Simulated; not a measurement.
# Hf4Ga4Te4, PBE: a self-consistent calculation at fixed positions

Program: an electronic-structure code (development build), plane waves with its own PAW datasets. The cell is disordered. It was generated, and needn't be a real material.

## Input

Lengths are in Å, energies in eV and positions fractional. Keys for the starting density, mixing and convergence are left out.

```yaml
crystal:
  lattice:
    - [6.81012, -0.527754, -0.432282]
    - [-0.354975, 7.362963, 1.280018]
    - [1.323386, -0.905017, 5.730786]
  atoms:
    - { symbol: Hf, position: [0.993081, 0.608818, 0.076989] }
    - { symbol: Hf, position: [0.410152, 0.070484, 0.548961] }
    - { symbol: Hf, position: [0.701576, 0.46677, 0.566915] }
    - { symbol: Hf, position: [0.273427, 0.627487, 0.561627] }
    - { symbol: Ga, position: [0.435364, 0.712487, 0.0147] }
    - { symbol: Ga, position: [0.74712, 0.265682, 0.983895] }
    - { symbol: Ga, position: [0.138287, 0.277317, 0.859304] }
    - { symbol: Ga, position: [0.669416, 0.804411, 0.316663] }
    - { symbol: Te, position: [0.883058, 0.135102, 0.364451] }
    - { symbol: Te, position: [0.371587, 0.35392, 0.187358] }
    - { symbol: Te, position: [0.772398, 0.880092, 0.736121] }
    - { symbol: Te, position: [0.215111, 0.991981, 0.109459] }
kpoints:
  mp_grid: { grid: [3, 3, 3], shift: [0.5, 0.0, 0.5] }
magnetization:
  spin_polarized: false
scf:
  occupations: { method: fermi_dirac }
  lower_state_search: "off"
hamiltonian:
  pseudopotentials: { kind: paw }
  xc: pbe
basis:
  ecutwfc: 420
```

## Result

- Free energy: -105933.6769 eV per cell, -8827.8064 eV per atom (its zero depends on the PAW datasets)
- Energy extrapolated to zero smearing: -105933.4975 eV per cell
- Valence electrons: 220
- k-points at the start of the run: 14
- Spin: not polarised

Electrons near each atom are the smooth valence density's integral over a sphere (radii in Å: Hf 1.40, Ga 1.40, Te 1.40). The spheres may overlap, only waves up to 11 Å⁻¹ are summed, and the values aren't ionic charges.

| Atom | Electrons |
|---|---|
| Hf 1 | 23.73 |
| Hf 2 | 23.72 |
| Hf 3 | 23.70 |
| Hf 4 | 23.71 |
| Ga 5 | 12.05 |
| Ga 6 | 11.96 |
| Ga 7 | 12.05 |
| Ga 8 | 12.12 |
| Te 9 | 14.18 |
| Te 10 | 14.18 |
| Te 11 | 14.10 |
| Te 12 | 14.21 |

Long-wave Fourier components of the smooth valence density, as its integral over the cell times exp(-iG·r), in electrons:

| h k l | d, Å | Re | Im |
|---|---|---|---|
| 0 1 0 | 7.412 | -13.5 | 4.69 |
| 1 0 0 | 6.679 | -10.4 | -4.43 |
| 0 0 1 | 5.860 | -12.5 | -5.08 |
| 1 -1 0 | 5.338 | -13.2 | -4.26 |
| 1 0 1 | 4.843 | 29.6 | -16.7 |
| 0 1 1 | 4.661 | -5.21 | -1.93 |
| 1 1 0 | 4.655 | -6.69 | -3.82 |
| 0 1 -1 | 4.535 | -6.73 | 4.64 |
| 1 -1 1 | 4.203 | -2.79 | -3.81 |
| 1 0 -1 | 4.067 | 36.5 | -1.94 |
| 1 1 1 | 3.921 | -5.73 | 1.57 |
| 1 -1 -1 | 3.731 | 4.68 | 6.13 |
| 0 2 0 | 3.706 | 4.76 | -26.8 |
| 1 -2 0 | 3.446 | 32.3 | 12.1 |

This state isn't known to be the ground state.
